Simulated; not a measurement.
# Nd2O2Cl2, a composed functional: a self-consistent calculation at fixed positions

Program: an electronic-structure code (development build), plane waves with its own PAW datasets. The cell is strained, with displaced atoms. It was generated, and needn't be a real material.

## Input

Lengths are in Å, energies in eV and positions fractional. Keys for the starting density, mixing and convergence are left out.

```yaml
crystal:
  lattice:
    - [4.124138, -0.005814, 0.002151]
    - [-0.005814, 4.007448, -0.03157]
    - [0.003631, -0.053288, 7.103299]
  atoms:
    - { symbol: Nd, position: [0.03822, 0.457849, 0.219004] }
    - { symbol: Nd, position: [0.524716, 0.990972, 0.78078] }
    - { symbol: O, position: [0.000847, 0.012229, 0.000494] }
    - { symbol: O, position: [0.453702, 0.510945, 0.969767] }
    - { symbol: Cl, position: [0.996128, 0.493118, 0.621085] }
    - { symbol: Cl, position: [0.51, 0.032294, 0.349901] }
kpoints:
  mp_grid: { grid: [5, 5, 3], shift: [0.5, 0.5, 0.0] }
magnetization:
  spin_polarized: false
scf:
  occupations: { method: fermi_dirac }
  lower_state_search: "off"
hamiltonian:
  pseudopotentials: { kind: paw }
  xc: { exchange: { slater: 0.54, pbe: 0.46 }, correlation: pbe }
basis:
  ecutwfc: 420
```

## Result

- Free energy: -17607.6560 eV per cell, -2934.6093 eV per atom (its zero depends on the PAW datasets)
- Energy extrapolated to zero smearing: -17607.0157 eV per cell
- Valence electrons: 54
- k-points at the start of the run: 38
- Spin: not polarised

Electrons near each atom are the smooth valence density's integral over a sphere (radii in Å: Nd 1.40, O 0.95, Cl 1.28). The spheres may overlap, only waves up to 11 Å⁻¹ are summed, and the values aren't ionic charges.

| Atom | Electrons |
|---|---|
| Nd 1 | 11.44 |
| Nd 2 | 11.40 |
| O 3 | 5.50 |
| O 4 | 5.51 |
| Cl 5 | 6.21 |
| Cl 6 | 6.23 |

Long-wave Fourier components of the smooth valence density, as its integral over the cell times exp(-iG·r), in electrons:

| h k l | d, Å | Re | Im |
|---|---|---|---|
| 0 0 1 | 7.103 | 8.05 | 0.35 |
| 1 0 0 | 4.124 | 0.11 | -1.85 |
| 0 1 0 | 4.007 | 0.16 | -3.03 |
| 1 0 1 | 3.568 | -2.96 | -11.5 |
| 1 0 -1 | 3.565 | 2.32 | 7.87 |
| 0 0 2 | 3.551 | -5.96 | 1.62 |
| 0 1 -1 | 3.513 | 3.85 | -7.43 |
| 0 1 1 | 3.467 | -2.29 | 7.92 |
| 1 -1 0 | 2.878 | -9.63 | 5.78 |
| 1 1 0 | 2.870 | -10.2 | 1.70 |
| 1 0 2 | 2.692 | 1.14 | -12.1 |
| 1 0 -2 | 2.690 | 2.09 | 10.6 |
| 1 -1 1 | 2.678 | 10.6 | 3.19 |
| 0 1 -2 | 2.678 | -0.60 | -6.94 |

This state isn't known to be the ground state.
